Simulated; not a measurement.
# NH3, PBE: a self-consistent calculation at fixed positions

Program: an electronic-structure code (development build), plane waves with its own PAW datasets. The system is an isolated atom, molecule or cluster in a periodic box.

## Input

Lengths are in Å, energies in eV and positions fractional. Keys for the starting density, mixing and convergence are left out.

```yaml
crystal:
  lattice:
    - [11.694696, 0.0, 0.0]
    - [0.0, 11.667676, 0.0]
    - [0.0, 0.0, 10.699647]
  atoms:
    - { symbol: "N", position: [0.511301172, 0.509463891, 0.47403096] }
    - { symbol: H, position: [0.433697824, 0.540079865, 0.485353256] }
    - { symbol: H, position: [0.518173886, 0.434702173, 0.52596904] }
    - { symbol: H, position: [0.566302176, 0.565297827, 0.519211555] }
kpoints:
  mp_grid: { grid: [1, 1, 1], shift: [0.0, 0.0, 0.0] }
magnetization:
  spin_polarized: false
scf:
  occupations: { method: fixed }
  lower_state_search: "off"
hamiltonian:
  pseudopotentials: { kind: paw }
  xc: pbe
basis:
  ecutwfc: 420
```

## Result

- Free energy: -432.5909 eV per cell, -108.1477 eV per atom (its zero depends on the PAW datasets)
- Valence electrons: 8
- k-points at the start of the run: 1
- Spin: not polarised

Electrons near each atom are the smooth valence density's integral over a sphere (radii in Å: N 1.02, H 0.66). The spheres may overlap, only waves up to 11 Å⁻¹ are summed, and the values aren't ionic charges.

| Atom | Electrons |
|---|---|
| N 1 | 5.43 |
| H 2 | 1.03 |
| H 3 | 0.93 |
| H 4 | 0.93 |

Long-wave Fourier components of the smooth valence density, as its integral over the cell times exp(-iG·r), in electrons:

| h k l | d, Å | Re | Im |
|---|---|---|---|
| 1 0 0 | 11.695 | -7.62 | 0.49 |
| 0 1 0 | 11.668 | -7.61 | 0.51 |
| 0 0 1 | 10.700 | -7.58 | -0.76 |
| 1 1 0 | 8.260 | 7.22 | -0.91 |
| 1 -1 0 | 8.260 | 7.29 | 0.01 |
| 1 0 1 | 7.894 | 7.23 | 0.28 |
| 1 0 -1 | 7.894 | 7.21 | -1.19 |
| 0 1 1 | 7.886 | 7.27 | 0.26 |
| 0 1 -1 | 7.886 | 7.14 | -1.24 |
| 1 1 1 | 6.538 | -6.92 | 0.13 |
| 1 1 -1 | 6.538 | -6.76 | 1.59 |
| 1 -1 1 | 6.538 | -6.85 | -0.73 |
| 1 -1 -1 | 6.538 | -6.96 | 0.69 |
| 2 0 0 | 5.847 | 6.59 | -0.88 |

This state isn't known to be the ground state.
